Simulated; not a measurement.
# O5PdTlP2, PBE: a self-consistent calculation at fixed positions

Program: an electronic-structure code (development build), plane waves with its own PAW datasets. The cell is a known structure type with other elements put in, at an estimated volume. It was generated, and needn't be a real material.

## Input

Lengths are in Å, energies in eV and positions fractional. Keys for the starting density, mixing and convergence are left out.

```yaml
crystal:
  lattice:
    - [3.48218, 0.0, 0.0]
    - [0.0, 3.48218, 0.0]
    - [0.0, 0.0, 8.628569]
  atoms:
    - { symbol: O, position: [0.5, 0.5, 0.0] }
    - { symbol: Pd, position: [0.0, 0.0, 0.5], spin: 1.0 }
    - { symbol: O, position: [0.5, 0.0, 0.5] }
    - { symbol: O, position: [0.0, 0.5, 0.5] }
    - { symbol: Tl, position: [0.0, 0.0, 0.0] }
    - { symbol: O, position: [0.0, 0.0, 0.3] }
    - { symbol: O, position: [0.0, 0.0, 0.7] }
    - { symbol: P, position: [0.5, 0.5, 0.308] }
    - { symbol: P, position: [0.5, 0.5, 0.692] }
kpoints:
  mp_grid: { grid: [5, 5, 2], shift: [0.0, 0.0, 0.0] }
magnetization:
  spin_polarized: true
scf:
  occupations: { method: fermi_dirac }
hamiltonian:
  pseudopotentials: { kind: paw }
  xc: pbe
basis:
  ecutwfc: 420
```

## Result

- Free energy: -22745.8127 eV per cell, -2527.3125 eV per atom (its zero depends on the PAW datasets)
- Energy extrapolated to zero smearing: -22745.7194 eV per cell
- Valence electrons: 71
- k-points at the start of the run: 12
- Spin: collinear, with every site's spin moment under 0.01 μB

Electrons near each atom are the smooth valence density's integral over a sphere (radii in Å: O 0.95, Pd 1.40, Tl 1.40, P 1.39). The spheres may overlap, only waves up to 11 Å⁻¹ are summed, and the values aren't ionic charges.

| Atom | Electrons |
|---|---|
| O 1 | 5.43 |
| Pd 2 | 21.09 |
| O 3 | 6.01 |
| O 4 | 6.01 |
| Tl 5 | 11.16 |
| O 6 | 5.73 |
| O 7 | 5.73 |
| P 8 | 3.93 |
| P 9 | 3.93 |

Long-wave Fourier components of the smooth valence density, as its integral over the cell times exp(-iG·r), in electrons:

| h k l | d, Å | Re | Im |
|---|---|---|---|
| 0 0 1 | 8.629 | -17.4 | 0.00 |
| 0 0 2 | 4.314 | 26.2 | 0.00 |
| 0 1 0 | 3.482 | 21.0 | 0.00 |
| 1 0 0 | 3.482 | 21.0 | 0.00 |
| 0 1 1 | 3.229 | -10.7 | 0.00 |
| 0 1 -1 | 3.229 | -10.7 | 0.00 |
| 1 0 1 | 3.229 | -10.7 | 0.00 |
| 1 0 -1 | 3.229 | -10.7 | 0.00 |
| 0 0 3 | 2.876 | 0.81 | 0.00 |
| 0 1 2 | 2.710 | 7.68 | 0.00 |
| 0 1 -2 | 2.710 | 7.68 | 0.00 |
| 1 0 2 | 2.710 | 7.68 | 0.00 |
| 1 0 -2 | 2.710 | 7.68 | 0.00 |
| 1 1 0 | 2.462 | 20.6 | 0.00 |

This state isn't known to be the ground state.
